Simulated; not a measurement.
# Cd8Sb8Ca4, a composed functional: a self-consistent calculation at fixed positions

Program: an electronic-structure code (development build), plane waves with its own PAW datasets. The cell is strained, with displaced atoms. It was generated, and needn't be a real material.

## Input

Lengths are in Å, energies in eV and positions fractional. Keys for the starting density, mixing and convergence are left out.

```yaml
crystal:
  lattice:
    - [4.595058, 7.988436, -0.017313]
    - [-4.623908, 8.005093, -0.021968]
    - [0.003804, -0.01853, 7.530364]
  atoms:
    - { symbol: Cd, position: [0.169688, 0.16153, 0.625189] }
    - { symbol: Cd, position: [0.169661, 0.660033, 0.615152] }
    - { symbol: Cd, position: [0.660042, 0.162696, 0.605197] }
    - { symbol: Cd, position: [0.692005, 0.657298, 0.656473] }
    - { symbol: Cd, position: [0.30535, 0.335248, 0.377216] }
    - { symbol: Cd, position: [0.329751, 0.829061, 0.395043] }
    - { symbol: Cd, position: [0.828551, 0.356, 0.363789] }
    - { symbol: Cd, position: [0.823492, 0.843778, 0.358805] }
    - { symbol: Sb, position: [0.18982, 0.157472, 0.241251] }
    - { symbol: Sb, position: [0.16178, 0.672325, 0.237402] }
    - { symbol: Sb, position: [0.64405, 0.1768, 0.255005] }
    - { symbol: Sb, position: [0.675569, 0.663664, 0.237888] }
    - { symbol: Sb, position: [0.32431, 0.337685, 0.734285] }
    - { symbol: Sb, position: [0.337461, 0.834734, 0.7587] }
    - { symbol: Sb, position: [0.811264, 0.331252, 0.760027] }
    - { symbol: Sb, position: [0.838151, 0.818084, 0.755837] }
    - { symbol: Ca, position: [0.975856, 0.017856, 0.98941] }
    - { symbol: Ca, position: [0.980309, 0.516719, 0.999527] }
    - { symbol: Ca, position: [0.481679, 0.036497, 0.013183] }
    - { symbol: Ca, position: [0.484818, 0.49444, 0.007421] }
kpoints:
  mp_grid: { grid: [3, 3, 3], shift: [0.5, 0.5, 0.0] }
magnetization:
  spin_polarized: false
scf:
  occupations: { method: gaussian, width: 0.0588 }
  lower_state_search: "off"
hamiltonian:
  pseudopotentials: { kind: paw }
  xc: { exchange: { b88: 0.54, slater: 0.46 }, correlation: lyp }
basis:
  ecutwfc: 420
```

## Result

- Free energy: -123729.5187 eV per cell, -6186.4759 eV per atom (its zero depends on the PAW datasets)
- Energy extrapolated to zero smearing: -123729.5187 eV per cell
- Valence electrons: 320
- k-points at the start of the run: 14
- Spin: not polarised

Electrons near each atom are the smooth valence density's integral over a sphere (radii in Å: Cd 1.40, Sb 1.40, Ca 1.40). The spheres may overlap, only waves up to 11 Å⁻¹ are summed, and the values aren't ionic charges.

| Atom | Electrons |
|---|---|
| Cd 1 | 18.79 |
| Cd 2 | 18.81 |
| Cd 3 | 18.84 |
| Cd 4 | 18.85 |
| Cd 5 | 18.93 |
| Cd 6 | 18.78 |
| Cd 7 | 18.76 |
| Cd 8 | 18.80 |
| Sb 9 | 13.33 |
| Sb 10 | 13.27 |
| Sb 11 | 13.34 |
| Sb 12 | 13.28 |
| Sb 13 | 13.33 |
| Sb 14 | 13.25 |
| Sb 15 | 13.27 |
| Sb 16 | 13.31 |
| Ca 17 | 8.39 |
| Ca 18 | 8.44 |
| Ca 19 | 8.45 |
| Ca 20 | 8.42 |

Long-wave Fourier components of the smooth valence density, as its integral over the cell times exp(-iG·r), in electrons:

| h k l | d, Å | Re | Im |
|---|---|---|---|
| 0 1 0 | 8.000 | -3.85 | -0.85 |
| 1 1 0 | 7.997 | -8.57 | 3.49 |
| 1 0 0 | 7.975 | -0.19 | -0.62 |
| 0 0 1 | 7.530 | -65.5 | -0.99 |
| 1 1 -1 | 5.496 | -2.79 | -5.32 |
| 0 1 -1 | 5.492 | 2.29 | 3.58 |
| 1 0 -1 | 5.479 | 1.05 | 6.14 |
| 0 1 1 | 5.474 | -3.93 | 0.95 |
| 1 0 1 | 5.471 | -0.26 | 7.25 |
| 1 1 1 | 5.469 | 5.31 | -0.77 |
| 1 2 0 | 4.622 | 1.07 | 4.69 |
| 1 -1 0 | 4.609 | -0.28 | -11.3 |
| 2 1 0 | 4.608 | -1.24 | -1.15 |
| 0 2 0 | 4.000 | -72.0 | -6.12 |

This state isn't known to be the ground state.
